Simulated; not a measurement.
# Si2N2O4H8, a composed functional: a self-consistent calculation at fixed positions

Program: an electronic-structure code (development build), plane waves with its own PAW datasets. The cell is a known structure type with other elements put in, then strained and with its atoms displaced. It was generated, and needn't be a real material.

## Input

Lengths are in Å, energies in eV and positions fractional. Keys for the starting density, mixing and convergence are left out.

```yaml
crystal:
  lattice:
    - [6.022041, 0.005261, 0.00517]
    - [0.005261, 6.019038, 0.007925]
    - [0.003063, 0.004695, 3.566949]
  atoms:
    - { symbol: Si, position: [0.503189, 0.993117, 0.623388] }
    - { symbol: Si, position: [0.985261, 0.479816, 0.351057] }
    - { symbol: "N", position: [0.025456, 0.991568, 0.001412] }
    - { symbol: "N", position: [0.489611, 0.50502, 0.996793] }
    - { symbol: O, position: [0.348127, 0.154388, 0.411033] }
    - { symbol: O, position: [0.145814, 0.648515, 0.589019] }
    - { symbol: O, position: [0.643085, 0.848074, 0.436703] }
    - { symbol: O, position: [0.866454, 0.357342, 0.605935] }
    - { symbol: H, position: [0.125544, 0.043022, 0.156668] }
    - { symbol: H, position: [0.054269, 0.854179, 0.860997] }
    - { symbol: H, position: [0.860207, 0.978099, 0.140799] }
    - { symbol: H, position: [0.962156, 0.1378, 0.844698] }
    - { symbol: H, position: [0.600642, 0.448594, 0.868342] }
    - { symbol: H, position: [0.537803, 0.618741, 0.120729] }
    - { symbol: H, position: [0.371776, 0.53808, 0.838793] }
    - { symbol: H, position: [0.474558, 0.366851, 0.148346] }
kpoints:
  mp_grid: { grid: [3, 3, 5], shift: [0.5, 0.5, 0.0] }
magnetization:
  spin_polarized: false
scf:
  occupations: { method: cold, width: 0.072 }
  lower_state_search: "off"
hamiltonian:
  pseudopotentials: { kind: paw }
  xc: { exchange: r2scan, correlation: pbe }
basis:
  ecutwfc: 500
```

## Result

- Free energy: -4446.3205 eV per cell, -277.8950 eV per atom (its zero depends on the PAW datasets)
- Energy extrapolated to zero smearing: -4446.3196 eV per cell
- Valence electrons: 50
- k-points at the start of the run: 23
- Spin: not polarised

Electrons near each atom are the smooth valence density's integral over a sphere (radii in Å: Si 1.40, N 1.02, O 0.95, H 0.66). The spheres may overlap, only waves up to 11 Å⁻¹ are summed, and the values aren't ionic charges.

| Atom | Electrons |
|---|---|
| Si 1 | 6.69 |
| Si 2 | 6.30 |
| N 3 | 5.77 |
| N 4 | 6.15 |
| O 5 | 5.84 |
| O 6 | 5.78 |
| O 7 | 5.99 |
| O 8 | 6.01 |
| H 9 | 1.28 |
| H 10 | 1.02 |
| H 11 | 0.80 |
| H 12 | 0.81 |
| H 13 | 1.28 |
| H 14 | 1.30 |
| H 15 | 1.14 |
| H 16 | 1.00 |

Long-wave Fourier components of the smooth valence density, as its integral over the cell times exp(-iG·r), in electrons:

| h k l | d, Å | Re | Im |
|---|---|---|---|
| 1 0 0 | 6.022 | 0.27 | -1.32 |
| 0 1 0 | 6.019 | -0.52 | 0.08 |
| 1 1 0 | 4.261 | 0.08 | -0.97 |
| 1 -1 0 | 4.253 | 0.67 | 0.04 |
| 0 0 1 | 3.567 | -8.04 | 1.13 |
| 0 1 1 | 3.072 | -0.86 | -5.19 |
| 1 0 1 | 3.071 | -0.60 | 4.22 |
| 1 0 -1 | 3.067 | 0.61 | -5.35 |
| 0 1 -1 | 3.065 | 0.13 | 4.71 |
| 2 0 0 | 3.011 | 6.66 | -0.69 |
| 0 2 0 | 3.010 | 5.25 | 0.61 |
| 1 1 1 | 2.739 | 15.3 | 5.36 |
| 1 -1 -1 | 2.734 | 14.4 | 5.40 |
| 1 -1 1 | 2.732 | 12.8 | -7.43 |

This state isn't known to be the ground state.
